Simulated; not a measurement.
# Ru2LiO6Se3, a composed functional: a self-consistent calculation at fixed positions

Program: an electronic-structure code (development build), plane waves with its own PAW datasets. The cell is a known structure type with other elements put in, at an estimated volume. It was generated, and needn't be a real material.

## Input

Lengths are in Å, energies in eV and positions fractional. Keys for the starting density, mixing and convergence are left out.

```yaml
crystal:
  lattice:
    - [2.741322, 4.739756, 0.0]
    - [2.741322, -4.739756, 0.0]
    - [1.854734, 0.0, -6.591374]
  atoms:
    - { symbol: Ru, position: [0.3337, 0.6663, 0.0] }
    - { symbol: Ru, position: [0.6663, 0.3337, 0.0] }
    - { symbol: Li, position: [0.0, 0.0, 0.0] }
    - { symbol: O, position: [0.39, 0.39, 0.848] }
    - { symbol: O, position: [0.61, 0.61, 0.152] }
    - { symbol: O, position: [0.7214, 0.0746, 0.836] }
    - { symbol: O, position: [0.9254, 0.2786, 0.164] }
    - { symbol: O, position: [0.2786, 0.9254, 0.164] }
    - { symbol: O, position: [0.0746, 0.7214, 0.836] }
    - { symbol: Se, position: [0.8234, 0.1766, 0.5] }
    - { symbol: Se, position: [0.1766, 0.8234, 0.5] }
    - { symbol: Se, position: [0.5, 0.5, 0.5] }
kpoints:
  mp_grid: { grid: [4, 4, 3], shift: [0.5, 0.5, 0.5] }
magnetization:
  spin_polarized: false
scf:
  occupations: { method: fermi_dirac, width: 0.0167 }
  lower_state_search: "off"
hamiltonian:
  pseudopotentials: { kind: paw }
  xc: { exchange: rpw86, correlation: none }
basis:
  ecutwfc: 420
```

## Result

- Free energy: -31679.7774 eV per cell, -2639.9815 eV per atom (its zero depends on the PAW datasets)
- Energy extrapolated to zero smearing: -31679.7684 eV per cell
- Valence electrons: 119
- k-points at the start of the run: 16
- Spin: not polarised

Electrons near each atom are the smooth valence density's integral over a sphere (radii in Å: Ru 1.40, Li 1.40, O 0.95, Se 1.40). The spheres may overlap, only waves up to 11 Å⁻¹ are summed, and the values aren't ionic charges.

| Atom | Electrons |
|---|---|
| Ru 1 | 15.16 |
| Ru 2 | 15.16 |
| Li 3 | 3.13 |
| O 4 | 5.60 |
| O 5 | 5.60 |
| O 6 | 5.59 |
| O 7 | 5.59 |
| O 8 | 5.59 |
| O 9 | 5.59 |
| Se 10 | 14.63 |
| Se 11 | 14.63 |
| Se 12 | 14.59 |

Long-wave Fourier components of the smooth valence density, as its integral over the cell times exp(-iG·r), in electrons:

| h k l | d, Å | Re | Im |
|---|---|---|---|
| 0 0 1 | 6.591 | 5.50 | 0.00 |
| 1 -1 0 | 4.740 | -15.1 | 0.00 |
| 0 1 0 | 4.611 | -12.2 | 0.00 |
| 1 0 0 | 4.611 | -12.2 | 0.00 |
| 0 1 1 | 4.285 | -8.54 | 0.00 |
| 1 0 1 | 4.285 | -8.54 | 0.00 |
| 1 -1 1 | 3.848 | -7.03 | 0.00 |
| 1 -1 -1 | 3.848 | -7.03 | 0.00 |
| 0 1 -1 | 3.417 | -8.60 | 0.00 |
| 1 0 -1 | 3.417 | -8.60 | 0.00 |
| 0 0 2 | 3.296 | 44.8 | 0.00 |
| 0 1 2 | 3.044 | -8.49 | 0.00 |
| 1 0 2 | 3.044 | -8.49 | 0.00 |
| 1 1 1 | 2.717 | -27.8 | 0.00 |

This state isn't known to be the ground state.
